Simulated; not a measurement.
# C2NH5, a composed functional: a self-consistent calculation at fixed positions

Program: an electronic-structure code (development build), plane waves with its own PAW datasets. The system is an isolated atom, molecule or cluster in a periodic box.

## Input

Lengths are in Å, energies in eV and positions fractional. Keys for the starting density, mixing and convergence are left out.

```yaml
crystal:
  lattice:
    - [10.549569, 0.0, 0.0]
    - [0.0, 11.387133, 0.0]
    - [0.0, 0.0, 12.873185]
  atoms:
    - { symbol: C, position: [0.464833394, 0.462756084, 0.506518015] }
    - { symbol: "N", position: [0.515686279, 0.514467722, 0.575997476] }
    - { symbol: C, position: [0.489460246, 0.520986399, 0.390071506] }
    - { symbol: H, position: [0.419682569, 0.388813423, 0.521911139] }
    - { symbol: H, position: [0.496482242, 0.482728277, 0.656070339] }
    - { symbol: H, position: [0.419997595, 0.4868316, 0.343929661] }
    - { symbol: H, position: [0.497537488, 0.611186577, 0.397578747] }
    - { symbol: H, position: [0.580317431, 0.481327712, 0.369026344] }
kpoints:
  mp_grid: { grid: [1, 1, 1], shift: [0.0, 0.0, 0.0] }
magnetization:
  spin_polarized: true
scf:
  occupations: { method: gaussian, width: 0.1079 }
hamiltonian:
  pseudopotentials: { kind: paw }
  xc:
    exchange: { pbe: { weight: 1.0, kappa: 0.985, mu: 0.1004 } }
    correlation: pbe
total_charge: -1
basis:
  ecutwfc: 420
```

## Result

- Free energy: -942.7311 eV per cell, -117.8414 eV per atom (its zero depends on the PAW datasets)
- Energy extrapolated to zero smearing: -942.7157 eV per cell
- Valence electrons: 19
- k-points at the start of the run: 1
- Spin: collinear, with every site's spin moment under 0.01 μB

Electrons near each atom are the smooth valence density's integral over a sphere (radii in Å: C 1.06, N 1.02, H 0.66). The spheres may overlap, only waves up to 11 Å⁻¹ are summed, and the values aren't ionic charges.

| Atom | Electrons |
|---|---|
| C 1 | 5.02 |
| N 2 | 5.46 |
| C 3 | 4.61 |
| H 4 | 1.01 |
| H 5 | 0.81 |
| H 6 | 0.96 |
| H 7 | 0.93 |
| H 8 | 0.86 |

Long-wave Fourier components of the smooth valence density, as its integral over the cell times exp(-iG·r), in electrons:

| h k l | d, Å | Re | Im |
|---|---|---|---|
| 0 0 1 | 12.873 | -14.7 | -1.20 |
| 0 1 0 | 11.387 | -16.7 | -0.18 |
| 1 0 0 | 10.550 | -16.8 | -1.05 |
| 0 1 1 | 8.529 | 14.2 | 1.33 |
| 0 1 -1 | 8.529 | 13.2 | -0.77 |
| 1 0 1 | 8.160 | 13.4 | 1.91 |
| 1 0 -1 | 8.160 | 14.1 | -0.08 |
| 1 1 0 | 7.739 | 15.2 | 0.86 |
| 1 -1 0 | 7.739 | 16.1 | 0.86 |
| 1 1 1 | 6.633 | -12.5 | -1.91 |
| 1 1 -1 | 6.633 | -12.3 | 0.04 |
| 1 -1 1 | 6.633 | -12.5 | -1.36 |
| 1 -1 -1 | 6.633 | -14.1 | 0.16 |
| 0 0 2 | 6.437 | 7.30 | 0.88 |

This state isn't known to be the ground state.
